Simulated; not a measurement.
# F6RuSn, PBE with spin-orbit coupling: a self-consistent calculation at fixed positions

Program: an electronic-structure code (development build), plane waves with its own PAW datasets. The cell is a known structure type with other elements put in, at an estimated volume. It was generated, and needn't be a real material.

## Input

Lengths are in Å, energies in eV and positions fractional. Keys for the starting density, mixing and convergence are left out.

```yaml
crystal:
  lattice:
    - [5.104856, 0.0, 0.0]
    - [-2.480868, 4.516405, 0.0]
    - [0.067499, -2.69344, 4.823187]
  atoms:
    - { symbol: F, position: [0.2508, 0.8537, 0.7367] }
    - { symbol: F, position: [0.7492, 0.1463, 0.2633] }
    - { symbol: F, position: [0.5758, 0.4399, 0.7232] }
    - { symbol: F, position: [0.4242, 0.5601, 0.2768] }
    - { symbol: F, position: [0.8644, 0.1243, 0.7376] }
    - { symbol: F, position: [0.1356, 0.8757, 0.2624] }
    - { symbol: Ru, position: [0.0, 0.0, 0.0], spin: 2, spin_axis: [0.01222, -0.48753, 0.87302] }
    - { symbol: Sn, position: [0.5, 0.0, 0.5] }
kpoints:
  mp_grid: { grid: [4, 5, 4], shift: [0.5, 0.0, 0.5] }
magnetization:
  noncollinear: true
  spin_orbit: true
scf:
  occupations: { method: gaussian, width: 0.0338 }
hamiltonian:
  pseudopotentials: { kind: paw_fr }
  xc: pbe
basis:
  ecutwfc: 420
```

## Result

- Free energy: -16754.3918 eV per cell, -2094.2990 eV per atom (its zero depends on the PAW datasets)
- Energy extrapolated to zero smearing: -16754.3918 eV per cell
- Valence electrons: 72
- k-points at the start of the run: 40
- Spin: spinor wavefunctions
- Total spin moment of the cell: about (-0.1, -0.1, 0.0) μB

Electrons near each atom are the smooth valence density's integral over a sphere (radii in Å: F 0.96, Ru 1.40, Sn 1.40). The spheres may overlap, only waves up to 11 Å⁻¹ are summed, and the values aren't ionic charges. The spin moments are the program's own, under a smooth weight round each atom that overlaps its neighbours', so an atom can show some of a neighbour's spin and they needn't add up to the total.

| Atom | Electrons | Spin moment (x, y, z), μB |
|---|---|---|
| F 1 | 6.77 | -0.01, 0.00, 0.00 |
| F 2 | 6.77 | -0.01, 0.00, 0.00 |
| F 3 | 6.75 | 0.00, 0.00, 0.00 |
| F 4 | 6.75 | 0.00, 0.00, 0.00 |
| F 5 | 6.77 | 0.00, -0.01, 0.00 |
| F 6 | 6.77 | 0.00, -0.01, 0.00 |
| Ru 7 | 14.89 | -0.06, -0.07, 0.01 |
| Sn 8 | 13.34 | 0.00, 0.00, 0.00 |

Long-wave Fourier components of the smooth valence density, as its integral over the cell times exp(-iG·r), in electrons:

| h k l | d, Å | Re | Im |
|---|---|---|---|
| 0 0 1 | 4.823 | -2.09 | 0.00 |
| 1 0 0 | 4.334 | -0.92 | 0.00 |
| 1 -1 0 | 4.236 | -0.47 | 0.00 |
| 0 1 -1 | 4.225 | -0.76 | 0.00 |
| 0 1 0 | 3.943 | 25.8 | 0.00 |
| 1 -1 1 | 3.747 | 24.2 | 0.00 |
| 1 0 -1 | 3.715 | 24.0 | 0.00 |
| 1 0 1 | 2.887 | 15.9 | 0.00 |
| 1 -1 -1 | 2.815 | 12.6 | 0.00 |
| 0 1 -2 | 2.735 | 12.9 | 0.00 |
| 1 1 -1 | 2.605 | 6.09 | 0.00 |
| 1 -2 1 | 2.573 | -1.23 | 0.00 |
| 2 -1 0 | 2.551 | -0.87 | 0.00 |
| 0 1 1 | 2.511 | 4.41 | 0.00 |

This state isn't known to be the ground state.
